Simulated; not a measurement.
# Eu8Mn8Ge8, LDA +U: a self-consistent calculation at fixed positions

Program: an electronic-structure code (development build), plane waves with its own PAW datasets. The cell is a known structure type with other elements put in, at an estimated volume. It was generated, and needn't be a real material.

## Input

Lengths are in Å, energies in eV and positions fractional. Keys for the starting density, mixing and convergence are left out.

```yaml
crystal:
  lattice:
    - [6.216036, 6.17078, 0.0]
    - [6.216036, -6.17078, 0.0]
    - [-2.484956, 0.0, 7.056402]
  atoms:
    - { symbol: Eu, position: [0.226215, 0.091395, 0.11322], spin: 7.0 }
    - { symbol: Eu, position: [0.726215, 0.591395, 0.11322], spin: 7.0 }
    - { symbol: Eu, position: [0.408605, 0.773785, 0.38678], spin: 7.0 }
    - { symbol: Eu, position: [0.908605, 0.273785, 0.38678], spin: 7.0 }
    - { symbol: Eu, position: [0.273785, 0.408605, 0.88678], spin: 7.0 }
    - { symbol: Eu, position: [0.773785, 0.908605, 0.88678], spin: 7.0 }
    - { symbol: Eu, position: [0.091395, 0.726215, 0.61322], spin: 7.0 }
    - { symbol: Eu, position: [0.591395, 0.226215, 0.61322], spin: 7.0 }
    - { symbol: Mn, position: [0.013725, 0.912165, 0.314], spin: -4.5 }
    - { symbol: Mn, position: [0.513725, 0.412165, 0.314], spin: -4.5 }
    - { symbol: Mn, position: [0.087835, 0.486275, 0.186], spin: -4.5 }
    - { symbol: Mn, position: [0.587835, 0.986275, 0.186], spin: -4.5 }
    - { symbol: Mn, position: [0.486275, 0.587835, 0.686], spin: -4.5 }
    - { symbol: Mn, position: [0.986275, 0.087835, 0.686], spin: -4.5 }
    - { symbol: Mn, position: [0.412165, 0.013725, 0.814], spin: -4.5 }
    - { symbol: Mn, position: [0.912165, 0.513725, 0.814], spin: -4.5 }
    - { symbol: Ge, position: [0.22496, 0.09263, 0.55401] }
    - { symbol: Ge, position: [0.72496, 0.59263, 0.55401] }
    - { symbol: Ge, position: [0.40737, 0.77504, 0.94599] }
    - { symbol: Ge, position: [0.90737, 0.27504, 0.94599] }
    - { symbol: Ge, position: [0.27504, 0.40737, 0.44599] }
    - { symbol: Ge, position: [0.77504, 0.90737, 0.44599] }
    - { symbol: Ge, position: [0.09263, 0.72496, 0.05401] }
    - { symbol: Ge, position: [0.59263, 0.22496, 0.05401] }
kpoints:
  mp_grid: { grid: [2, 2, 3], shift: [0.0, 0.0, 0.0] }
magnetization:
  spin_polarized: true
scf:
  occupations: { method: fermi_dirac }
hamiltonian:
  pseudopotentials: { kind: paw }
  xc: lda
  hubbard:
    sites:
      - { species: Eu, l: f, u_eff: 7.07 }
      - { species: Mn, l: d, u_eff: 1.09 }
    projectors: all-electron-ortho-atomic
basis:
  ecutwfc: 420
```

## Result

- Free energy: -132975.5913 eV per cell, -5540.6496 eV per atom (its zero depends on the PAW datasets)
- Energy extrapolated to zero smearing: -132975.2719 eV per cell
- Valence electrons: 368
- k-points at the start of the run: 6
- Spin: collinear

Electrons near each atom are the smooth valence density's integral over a sphere (radii in Å: Eu 1.40, Mn 1.40, Ge 1.40). The spheres may overlap, only waves up to 11 Å⁻¹ are summed, and the values aren't ionic charges. The spin moments are the program's own, from other spheres that don't overlap.

| Atom | Electrons | Spin moment, μB |
|---|---|---|
| Eu 1 | 14.89 | 6.92 |
| Eu 2 | 14.89 | 6.92 |
| Eu 3 | 14.89 | 6.92 |
| Eu 4 | 14.89 | 6.92 |
| Eu 5 | 14.89 | 6.92 |
| Eu 6 | 14.89 | 6.92 |
| Eu 7 | 14.89 | 6.92 |
| Eu 8 | 14.89 | 6.92 |
| Mn 9 | 14.34 | -3.32 |
| Mn 10 | 14.34 | -3.32 |
| Mn 11 | 14.34 | -3.32 |
| Mn 12 | 14.34 | -3.32 |
| Mn 13 | 14.34 | -3.32 |
| Mn 14 | 14.34 | -3.32 |
| Mn 15 | 14.34 | -3.32 |
| Mn 16 | 14.34 | -3.32 |
| Ge 17 | 13.07 | 0.06 |
| Ge 18 | 13.07 | 0.06 |
| Ge 19 | 13.07 | 0.06 |
| Ge 20 | 13.07 | 0.06 |
| Ge 21 | 13.07 | 0.06 |
| Ge 22 | 13.07 | 0.06 |
| Ge 23 | 13.07 | 0.06 |
| Ge 24 | 13.07 | 0.06 |

Long-wave Fourier components of the smooth valence density, as its integral over the cell times exp(-iG·r), in electrons:

| h k l | d, Å | Re | Im |
|---|---|---|---|
| 1 1 -1 | 5.495 | -41.0 | 0.00 |
| 1 -1 1 | 4.645 | -39.6 | 0.00 |
| 1 -1 -1 | 4.645 | -39.6 | 0.00 |
| 0 2 0 | 4.250 | 18.0 | 0.00 |
| 2 0 0 | 4.250 | 18.0 | 0.00 |
| 0 2 -1 | 4.104 | -33.7 | 0.00 |
| 2 0 -1 | 4.104 | 33.7 | 0.00 |
| 1 1 1 | 3.915 | -18.9 | 0.00 |
| 0 0 2 | 3.528 | 16.0 | 0.00 |
| 0 2 1 | 3.306 | 35.3 | 0.00 |
| 2 0 1 | 3.306 | -35.3 | 0.00 |
| 0 2 -2 | 3.107 | 38.5 | 0.00 |
| 2 0 -2 | 3.107 | 38.5 | 0.00 |
| 2 -2 0 | 3.085 | 7.12 | 0.00 |

This state isn't known to be the ground state.
